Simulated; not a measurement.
# Al8C8Mg4, r2SCAN: a self-consistent calculation at fixed positions

Program: an electronic-structure code (development build), plane waves with its own PAW datasets. The cell is strained, with displaced atoms. It was generated, and needn't be a real material.

## Input

Lengths are in Å, energies in eV and positions fractional. Keys for the starting density, mixing and convergence are left out.

```yaml
crystal:
  lattice:
    - [5.066774, 2.932256, 0.000954]
    - [-3.310869, 5.748499, 0.271401]
    - [3.245051, 0.23191, 5.913727]
  atoms:
    - { symbol: Al, position: [0.469031, 0.11605, 0.389738] }
    - { symbol: Al, position: [0.44697, 0.594562, 0.384006] }
    - { symbol: Al, position: [0.980163, 0.342491, 0.382179] }
    - { symbol: Al, position: [0.98153, 0.841678, 0.373228] }
    - { symbol: Al, position: [0.023196, 0.145852, 0.623266] }
    - { symbol: Al, position: [0.030796, 0.658034, 0.62382] }
    - { symbol: Al, position: [0.53371, 0.379101, 0.630464] }
    - { symbol: Al, position: [0.518181, 0.90997, 0.618873] }
    - { symbol: C, position: [0.293163, 0.194234, 0.72885] }
    - { symbol: C, position: [0.289107, 0.6857, 0.731691] }
    - { symbol: C, position: [0.799619, 0.430196, 0.74245] }
    - { symbol: C, position: [0.811856, 0.940688, 0.729235] }
    - { symbol: C, position: [0.204752, 0.033318, 0.267715] }
    - { symbol: C, position: [0.209054, 0.584933, 0.274033] }
    - { symbol: C, position: [0.707636, 0.314679, 0.261715] }
    - { symbol: C, position: [0.710897, 0.824111, 0.250753] }
    - { symbol: Mg, position: [0.996998, 0.00416, 0.995694] }
    - { symbol: Mg, position: [0.018113, 0.479907, 0.979559] }
    - { symbol: Mg, position: [0.486191, 0.258967, 0.987612] }
    - { symbol: Mg, position: [0.509528, 0.748357, 0.99262] }
kpoints:
  mp_grid: { grid: [4, 3, 3], shift: [0.0, 0.0, 0.0] }
magnetization:
  spin_polarized: false
scf:
  occupations: { method: fermi_dirac, width: 0.01 }
  lower_state_search: "off"
hamiltonian:
  pseudopotentials: { kind: paw }
  xc: r2scan
basis:
  ecutwfc: 500
```

## Result

- Free energy: -14040.3228 eV per cell, -702.0161 eV per atom (its zero depends on the PAW datasets)
- Energy extrapolated to zero smearing: -14040.3228 eV per cell
- Valence electrons: 96
- k-points at the start of the run: 19
- Spin: not polarised

Electrons near each atom are the smooth valence density's integral over a sphere (radii in Å: Al 1.40, C 1.06, Mg 1.40). The spheres may overlap, only waves up to 11 Å⁻¹ are summed, and the values aren't ionic charges.

| Atom | Electrons |
|---|---|
| Al 1 | 3.20 |
| Al 2 | 3.14 |
| Al 3 | 2.81 |
| Al 4 | 3.36 |
| Al 5 | 3.32 |
| Al 6 | 3.21 |
| Al 7 | 3.20 |
| Al 8 | 2.86 |
| C 9 | 4.09 |
| C 10 | 3.93 |
| C 11 | 3.93 |
| C 12 | 3.97 |
| C 13 | 3.93 |
| C 14 | 4.04 |
| C 15 | 3.88 |
| C 16 | 3.80 |
| Mg 17 | 9.02 |
| Mg 18 | 9.02 |
| Mg 19 | 9.00 |
| Mg 20 | 8.98 |

Long-wave Fourier components of the smooth valence density, as its integral over the cell times exp(-iG·r), in electrons:

| h k l | d, Å | Re | Im |
|---|---|---|---|
| 0 1 0 | 6.513 | 0.27 | -0.99 |
| 0 0 1 | 5.966 | 21.1 | 2.60 |
| 1 0 1 | 5.256 | -0.02 | 0.88 |
| 1 0 0 | 5.255 | 0.83 | -1.65 |
| 0 1 -1 | 4.899 | -2.50 | 0.47 |
| 1 1 0 | 4.277 | 1.26 | 0.84 |
| 1 -1 1 | 4.269 | 2.09 | 2.50 |
| 0 1 1 | 4.027 | 1.04 | -2.32 |
| 1 1 1 | 3.933 | -1.31 | -2.35 |
| 1 -1 0 | 3.926 | 0.92 | 1.68 |
| 1 0 2 | 3.290 | 0.21 | -0.20 |
| 1 0 -1 | 3.290 | -0.40 | -0.56 |
| 0 2 0 | 3.256 | -0.44 | 2.92 |
| 1 1 -1 | 3.149 | -0.57 | 0.77 |

This state isn't known to be the ground state.
